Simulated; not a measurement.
# O2NiNa, a composed functional: a self-consistent calculation at fixed positions

Program: an electronic-structure code (development build), plane waves with its own PAW datasets. The cell is strained, with displaced atoms. It was generated, and needn't be a real material.

## Input

Lengths are in Å, energies in eV and positions fractional. Keys for the starting density, mixing and convergence are left out.

```yaml
crystal:
  lattice:
    - [0.001228, 2.919554, -0.013681]
    - [2.664172, -1.458633, 0.005554]
    - [-0.704142, 1.484519, -5.344258]
  atoms:
    - { symbol: O, position: [0.27603, 0.691122, 0.156387], spin: 0.0 }
    - { symbol: O, position: [0.646843, 0.298396, 0.81774], spin: 0.0 }
    - { symbol: Ni, position: [0.101184, 0.939401, 0.029028], spin: 2.0 }
    - { symbol: Na, position: [0.484952, 0.47393, 0.500687], spin: 0.0 }
kpoints:
  mp_grid: { grid: [7, 7, 4], shift: [0, 0, 0] }
magnetization:
  spin_polarized: true
scf:
  occupations: { method: fermi_dirac }
hamiltonian:
  pseudopotentials: { kind: paw }
  xc: { exchange: pbe, correlation: pbe, exx: { coeff: 0.14 } }
basis:
  ecutwfc: 420
```

## Result

- Free energy: -8455.8602 eV per cell, -2113.9650 eV per atom (its zero depends on the PAW datasets)
- Energy extrapolated to zero smearing: -8455.8598 eV per cell
- Valence electrons: 39
- k-points at the start of the run: 99
- Spin: collinear
- Total spin moment of the cell: about 1.0 μB

Electrons near each atom are the smooth valence density's integral over a sphere (radii in Å: O 0.95, Ni 1.38, Na 1.40). The spheres may overlap, only waves up to 11 Å⁻¹ are summed, and the values aren't ionic charges. The spin moments are the program's own, from other spheres that don't overlap.

| Atom | Electrons | Spin moment, μB |
|---|---|---|
| O 1 | 6.08 | 0.09 |
| O 2 | 5.71 | 0.17 |
| Ni 3 | 19.75 | 0.59 |
| Na 4 | 8.43 | 0.00 |

Long-wave Fourier components of the smooth valence density, as its integral over the cell times exp(-iG·r), in electrons:

| h k l | d, Å | Re | Im |
|---|---|---|---|
| 0 0 1 | 5.338 | 13.3 | -2.37 |
| 0 0 2 | 2.669 | 13.6 | -5.30 |
| 0 1 0 | 2.642 | 2.76 | 3.55 |
| 1 -1 1 | 2.524 | 0.03 | -10.4 |
| 1 0 0 | 2.519 | 0.69 | -8.61 |
| 0 1 -1 | 2.501 | 8.64 | 7.97 |
| 1 0 1 | 2.457 | 7.03 | -10.8 |
| 1 -1 0 | 2.444 | 6.83 | -11.8 |
| 0 1 1 | 2.254 | 21.5 | 3.71 |
| 1 -1 2 | 2.148 | 13.7 | -9.02 |
| 1 0 -1 | 2.133 | 19.4 | -3.61 |
| 1 0 2 | 2.025 | -2.92 | -10.7 |
| 0 1 -2 | 2.014 | -1.29 | 6.80 |
| 1 -1 -1 | 2.008 | -3.99 | -8.20 |

This state isn't known to be the ground state.
